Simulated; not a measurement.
# Lu2H4Co2ScSn, PBE: a self-consistent calculation at fixed positions

Program: an electronic-structure code (development build), plane waves with its own PAW datasets. The cell is a stack of two films. It was generated, and needn't be a real material.

## Input

Lengths are in Å, energies in eV and positions fractional. Keys for the starting density, mixing and convergence are left out.

```yaml
crystal:
  lattice:
    - [3.886175, 0.004237, 0.007813]
    - [1.946757, 3.345165, 0.024766]
    - [0.018128, 0.055882, 8.977949]
  atoms:
    - { symbol: Lu, position: [0.641429, 0.182423, 0.12694] }
    - { symbol: Lu, position: [0.974624, 0.502377, 0.378272] }
    - { symbol: H, position: [0.988388, 0.495924, 0.196009] }
    - { symbol: H, position: [0.301879, 0.846739, 0.449754] }
    - { symbol: H, position: [0.313586, 0.834702, 0.06324] }
    - { symbol: H, position: [0.647179, 0.165744, 0.323135] }
    - { symbol: Co, position: [0.902546, 0.895316, 0.693991] }
    - { symbol: Co, position: [0.564378, 0.572204, 0.928936] }
    - { symbol: Sc, position: [0.234514, 0.251623, 0.81331] }
    - { symbol: Sn, position: [0.559274, 0.573548, 0.577536] }
kpoints:
  mp_grid: { grid: [5, 5, 2], shift: [0.5, 0.0, 0.5] }
magnetization:
  spin_polarized: false
scf:
  occupations: { method: fermi_dirac }
  lower_state_search: "off"
hamiltonian:
  pseudopotentials: { kind: paw }
  xc: pbe
basis:
  ecutwfc: 420
```

## Result

- Free energy: -47936.6712 eV per cell, -4793.6671 eV per atom (its zero depends on the PAW datasets)
- Energy extrapolated to zero smearing: -47936.6007 eV per cell
- Valence electrons: 113
- k-points at the start of the run: 25
- Spin: not polarised

Electrons near each atom are the smooth valence density's integral over a sphere (radii in Å: Lu 1.40, H 0.66, Co 1.39, Sc 1.40, Sn 1.40). The spheres may overlap, only waves up to 11 Å⁻¹ are summed, and the values aren't ionic charges.

| Atom | Electrons |
|---|---|
| Lu 1 | 23.29 |
| Lu 2 | 23.48 |
| H 3 | 0.79 |
| H 4 | 0.78 |
| H 5 | 0.71 |
| H 6 | 0.75 |
| Co 7 | 17.09 |
| Co 8 | 17.16 |
| Sc 9 | 10.08 |
| Sn 10 | 13.11 |

Long-wave Fourier components of the smooth valence density, as its integral over the cell times exp(-iG·r), in electrons:

| h k l | d, Å | Re | Im |
|---|---|---|---|
| 0 0 1 | 8.977 | 0.93 | 2.16 |
| 0 0 2 | 4.489 | -1.44 | -0.94 |
| 1 1 0 | 3.363 | 2.23 | 8.65 |
| 1 0 0 | 3.357 | -2.64 | 25.8 |
| 0 1 0 | 3.343 | -19.9 | -4.76 |
| 1 1 1 | 3.159 | 22.3 | 15.3 |
| 1 0 -1 | 3.147 | -34.6 | 6.51 |
| 0 1 1 | 3.146 | -7.03 | -6.56 |
| 1 0 1 | 3.141 | -19.9 | 1.55 |
| 1 1 -1 | 3.139 | 10.9 | -5.61 |
| 0 1 -1 | 3.120 | 27.0 | -22.7 |
| 0 0 3 | 2.993 | 5.85 | -13.2 |
| 1 1 2 | 2.704 | 35.6 | -45.6 |
| 0 1 2 | 2.697 | -24.6 | -25.9 |

This state isn't known to be the ground state.
